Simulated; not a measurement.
# BaO3Ti, PBE: a self-consistent calculation at fixed positions

Program: an electronic-structure code (development build), plane waves with its own PAW datasets. The cell matches entry 4124842 of the Crystallography Open Database, at 0.998 times its volume per atom.

## Input

Lengths are in Å, energies in eV and positions fractional. Keys for the starting density, mixing and convergence are left out.

```yaml
crystal:
  lattice:
    - [4.03096575, 0.0, 0.0]
    - [0.0, 4.03096575, 0.0]
    - [0.0, 0.0, 4.03096575]
  atoms:
    - { symbol: Ba, position: [0.0, 0.0, 0.0] }
    - { symbol: O, position: [0.5, 0.5, 0.0] }
    - { symbol: O, position: [0.0, 0.5, 0.5] }
    - { symbol: O, position: [0.5, 0.0, 0.5] }
    - { symbol: Ti, position: [0.5, 0.5, 0.5] }
kpoints:
  mp_grid: { grid: [5, 5, 5], shift: [0.5, 0.5, 0.5] }
magnetization:
  spin_polarized: false
scf:
  occupations: { method: gaussian, width: 0.0863 }
  lower_state_search: "off"
hamiltonian:
  pseudopotentials: { kind: paw }
  xc: pbe
basis:
  ecutwfc: 420
```

## Result

- Free energy: -10159.5674 eV per cell, -2031.9135 eV per atom (its zero depends on the PAW datasets)
- Energy extrapolated to zero smearing: -10159.5674 eV per cell
- Valence electrons: 40
- k-points at the start of the run: 10
- Spin: not polarised

Electrons near each atom are the smooth valence density's integral over a sphere (radii in Å: Ba 1.40, O 0.95, Ti 1.40). The spheres may overlap, only waves up to 11 Å⁻¹ are summed, and the values aren't ionic charges.

| Atom | Electrons |
|---|---|
| Ba 1 | 7.44 |
| O 2 | 5.69 |
| O 3 | 5.69 |
| O 4 | 5.69 |
| Ti 5 | 11.57 |

Long-wave Fourier components of the smooth valence density, as its integral over the cell times exp(-iG·r), in electrons:

| h k l | d, Å | Re | Im |
|---|---|---|---|
| 0 0 1 | 4.031 | -8.52 | 0.00 |
| 0 1 0 | 4.031 | -8.52 | 0.00 |
| 1 0 0 | 4.031 | -8.52 | 0.00 |
| 0 1 1 | 2.850 | 5.60 | 0.00 |
| 0 1 -1 | 2.850 | 5.60 | 0.00 |
| 1 0 1 | 2.850 | 5.60 | 0.00 |
| 1 0 -1 | 2.850 | 5.60 | 0.00 |
| 1 1 0 | 2.850 | 5.60 | 0.00 |
| 1 -1 0 | 2.850 | 5.60 | 0.00 |
| 1 1 1 | 2.327 | 7.11 | 0.00 |
| 1 1 -1 | 2.327 | 7.11 | 0.00 |
| 1 -1 1 | 2.327 | 7.11 | 0.00 |
| 1 -1 -1 | 2.327 | 7.11 | 0.00 |
| 0 0 2 | 2.015 | 15.0 | 0.00 |

This state isn't known to be the ground state.
